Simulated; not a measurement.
# KSmO2, r2SCAN: a self-consistent calculation at fixed positions

Program: an electronic-structure code (development build), plane waves with its own PAW datasets. The cell is a known structure type with other elements put in, then strained and with its atoms displaced. It was generated, and needn't be a real material.

## Input

Lengths are in Å, energies in eV and positions fractional. Keys for the starting density, mixing and convergence are left out.

```yaml
crystal:
  lattice:
    - [3.573962, 0.056834, 0.019337]
    - [-1.737761, 3.118232, -0.003576]
    - [-1.73798, 1.032325, 6.196981]
  atoms:
    - { symbol: K, position: [0.064811, 0.999099, 0.009414] }
    - { symbol: Sm, position: [0.5138, 0.491517, 0.521141] }
    - { symbol: O, position: [0.295814, 0.788929, 0.760909] }
    - { symbol: O, position: [0.741104, 0.227854, 0.271834] }
kpoints:
  mp_grid: { grid: [6, 6, 3], shift: [0.5, 0.5, 0.0] }
magnetization:
  spin_polarized: false
scf:
  occupations: { method: fermi_dirac, width: 0.0138 }
  lower_state_search: standard
hamiltonian:
  pseudopotentials: { kind: paw }
  xc: r2scan
basis:
  ecutwfc: 500
```

## Result

- Free energy: -10937.0792 eV per cell, -2734.2698 eV per atom (its zero depends on the PAW datasets)
- Energy extrapolated to zero smearing: -10937.0765 eV per cell
- Valence electrons: 37
- k-points at the start of the run: 54
- Spin: not polarised

Electrons near each atom are the smooth valence density's integral over a sphere (radii in Å: K 1.40, Sm 1.40, O 0.95). The spheres may overlap, only waves up to 11 Å⁻¹ are summed, and the values aren't ionic charges.

| Atom | Electrons |
|---|---|
| K 1 | 7.98 |
| Sm 2 | 13.54 |
| O 3 | 5.60 |
| O 4 | 5.57 |

Long-wave Fourier components of the smooth valence density, as its integral over the cell times exp(-iG·r), in electrons:

| h k l | d, Å | Re | Im |
|---|---|---|---|
| 0 0 1 | 6.204 | -5.95 | 1.33 |
| 1 0 0 | 3.111 | -5.67 | -1.12 |
| 0 0 2 | 3.102 | 4.67 | -1.06 |
| 0 1 0 | 3.100 | -1.82 | -0.53 |
| 1 -1 -1 | 3.021 | -3.72 | -1.69 |
| 0 1 1 | 2.983 | 4.69 | 0.45 |
| 1 0 -1 | 2.973 | 4.40 | -1.20 |
| 1 -1 0 | 2.918 | 3.90 | -2.58 |
| 1 0 1 | 2.622 | 19.3 | -5.42 |
| 0 1 -1 | 2.602 | 19.7 | 2.06 |
| 1 -1 -2 | 2.551 | 19.3 | 0.83 |
| 0 1 2 | 2.407 | -3.52 | 1.19 |
| 1 0 -2 | 2.391 | -1.01 | -2.14 |
| 1 -1 1 | 2.375 | -2.47 | -0.06 |

This state isn't known to be the ground state.
